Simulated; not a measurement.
# F6PdO2, r2SCAN: a self-consistent calculation at fixed positions

Program: an electronic-structure code (development build), plane waves with its own PAW datasets. The cell is a known structure type with other elements put in, at an estimated volume. It was generated, and needn't be a real material.

## Input

Lengths are in Å, energies in eV and positions fractional. Keys for the starting density, mixing and convergence are left out.

```yaml
crystal:
  lattice:
    - [0.0, 3.655306, 3.655306]
    - [3.655306, 0.0, 3.655306]
    - [3.655306, 3.655306, 0.0]
  atoms:
    - { symbol: F, position: [0.79, 0.21, 0.21] }
    - { symbol: F, position: [0.21, 0.79, 0.21] }
    - { symbol: F, position: [0.21, 0.79, 0.79] }
    - { symbol: F, position: [0.79, 0.21, 0.79] }
    - { symbol: F, position: [0.21, 0.21, 0.79] }
    - { symbol: F, position: [0.79, 0.79, 0.21] }
    - { symbol: Pd, position: [0.0, 0.0, 0.0] }
    - { symbol: O, position: [0.25, 0.25, 0.25] }
    - { symbol: O, position: [0.75, 0.75, 0.75] }
kpoints:
  mp_grid: { grid: [4, 4, 4], shift: [0.0, 0.0, 0.0] }
magnetization:
  spin_polarized: false
scf:
  occupations: { method: fermi_dirac }
  lower_state_search: "off"
hamiltonian:
  pseudopotentials: { kind: paw }
  xc: r2scan
basis:
  ecutwfc: 500
```

## Result

- Free energy: -12941.7571 eV per cell, -1437.9730 eV per atom (its zero depends on the PAW datasets)
- Energy extrapolated to zero smearing: -12941.5741 eV per cell
- Valence electrons: 72
- k-points at the start of the run: 8
- Spin: not polarised

Electrons near each atom are the smooth valence density's integral over a sphere (radii in Å: F 0.96, Pd 1.40, O 0.95). The spheres may overlap, only waves up to 11 Å⁻¹ are summed, and the values aren't ionic charges.

| Atom | Electrons |
|---|---|
| F 1 | 7.14 |
| F 2 | 7.14 |
| F 3 | 7.14 |
| F 4 | 7.14 |
| F 5 | 7.14 |
| F 6 | 7.14 |
| Pd 7 | 26.67 |
| O 8 | 5.10 |
| O 9 | 5.10 |

Long-wave Fourier components of the smooth valence density, as its integral over the cell times exp(-iG·r), in electrons:

| h k l | d, Å | Re | Im |
|---|---|---|---|
| 0 0 1 | 4.221 | 22.7 | 0.00 |
| 0 1 0 | 4.221 | 22.7 | 0.00 |
| 1 0 0 | 4.221 | 22.7 | 0.00 |
| 1 1 1 | 4.221 | 22.7 | 0.00 |
| 0 1 1 | 3.655 | 16.3 | 0.00 |
| 1 0 1 | 3.655 | 16.3 | 0.00 |
| 1 1 0 | 3.655 | 16.3 | 0.00 |
| 0 1 -1 | 2.585 | 9.93 | 0.00 |
| 1 0 -1 | 2.585 | 9.93 | 0.00 |
| 1 1 2 | 2.585 | 9.93 | 0.00 |
| 1 2 1 | 2.585 | 9.93 | 0.00 |
| 1 -1 0 | 2.585 | 9.93 | 0.00 |
| 2 1 1 | 2.585 | 9.93 | 0.00 |
| 0 1 2 | 2.204 | 6.68 | 0.00 |

This state isn't known to be the ground state.
